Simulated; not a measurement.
# Bi2O4Cl, PBEsol with spin-orbit coupling: a self-consistent calculation at fixed positions

Program: an electronic-structure code (development build), plane waves with its own PAW datasets. The cell is a crystal's, with a point defect. It was generated, and needn't be a real material.

## Input

Lengths are in Å, energies in eV and positions fractional. Keys for the starting density, mixing and convergence are left out.

```yaml
crystal:
  lattice:
    - [3.777967, -0.141265, 0.060186]
    - [-0.141265, 4.106168, -0.019684]
    - [0.138539, -0.045309, 9.371843]
  atoms:
    - { symbol: Bi, position: [0.47292, 0.519005, 0.719277] }
    - { symbol: Bi, position: [0.520706, 0.476383, 0.290392] }
    - { symbol: O, position: [0.496864, 0.980952, 0.82794] }
    - { symbol: O, position: [0.026071, 0.476796, 0.80149] }
    - { symbol: O, position: [0.47101, 0.936849, 0.143051] }
    - { symbol: O, position: [0.985941, 0.516312, 0.161241] }
    - { symbol: Cl, position: [0.023062, 0.015934, 0.497171] }
kpoints:
  mp_grid: { grid: [5, 5, 2], shift: [0.0, 0.5, 0.0] }
magnetization:
  noncollinear: true
  spin_orbit: true
scf:
  occupations: { method: fermi_dirac }
hamiltonian:
  pseudopotentials: { kind: paw_fr }
  xc: pbesol
basis:
  ecutwfc: 420
```

## Result

- Free energy: -27859.4661 eV per cell, -3979.9237 eV per atom (its zero depends on the PAW datasets)
- Energy extrapolated to zero smearing: -27859.3335 eV per cell
- Valence electrons: 61
- k-points at the start of the run: 26
- Spin: spinor wavefunctions, with every site's spin moment under 0.01 μB

Electrons near each atom are the smooth valence density's integral over a sphere (radii in Å: Bi 1.40, O 0.95, Cl 1.28). The spheres may overlap, only waves up to 11 Å⁻¹ are summed, and the values aren't ionic charges.

| Atom | Electrons |
|---|---|
| Bi 1 | 13.11 |
| Bi 2 | 12.66 |
| O 3 | 5.37 |
| O 4 | 5.65 |
| O 5 | 5.24 |
| O 6 | 5.39 |
| Cl 7 | 6.12 |

Long-wave Fourier components of the smooth valence density, as its integral over the cell times exp(-iG·r), in electrons:

| h k l | d, Å | Re | Im |
|---|---|---|---|
| 0 0 1 | 9.368 | -1.18 | 1.26 |
| 0 0 2 | 4.684 | -25.1 | -0.91 |
| 0 1 0 | 4.098 | -15.5 | 1.55 |
| 1 0 0 | 3.770 | -14.1 | -2.38 |
| 0 1 -1 | 3.765 | 1.14 | 2.02 |
| 0 1 1 | 3.744 | 0.35 | 2.20 |
| 1 0 1 | 3.534 | 1.87 | -0.17 |
| 1 0 -1 | 3.461 | -4.19 | 0.17 |
| 0 0 3 | 3.123 | -10.0 | -6.53 |
| 0 1 -2 | 3.096 | 17.2 | -0.90 |
| 0 1 2 | 3.072 | 22.9 | -0.26 |
| 1 0 2 | 2.981 | 14.4 | -0.97 |
| 1 0 -2 | 2.894 | 15.4 | 1.86 |
| 1 -1 0 | 2.879 | 1.07 | 1.74 |

A later search on this cell and these settings reached a state 55 meV per atom lower, so the state above isn't the ground state.
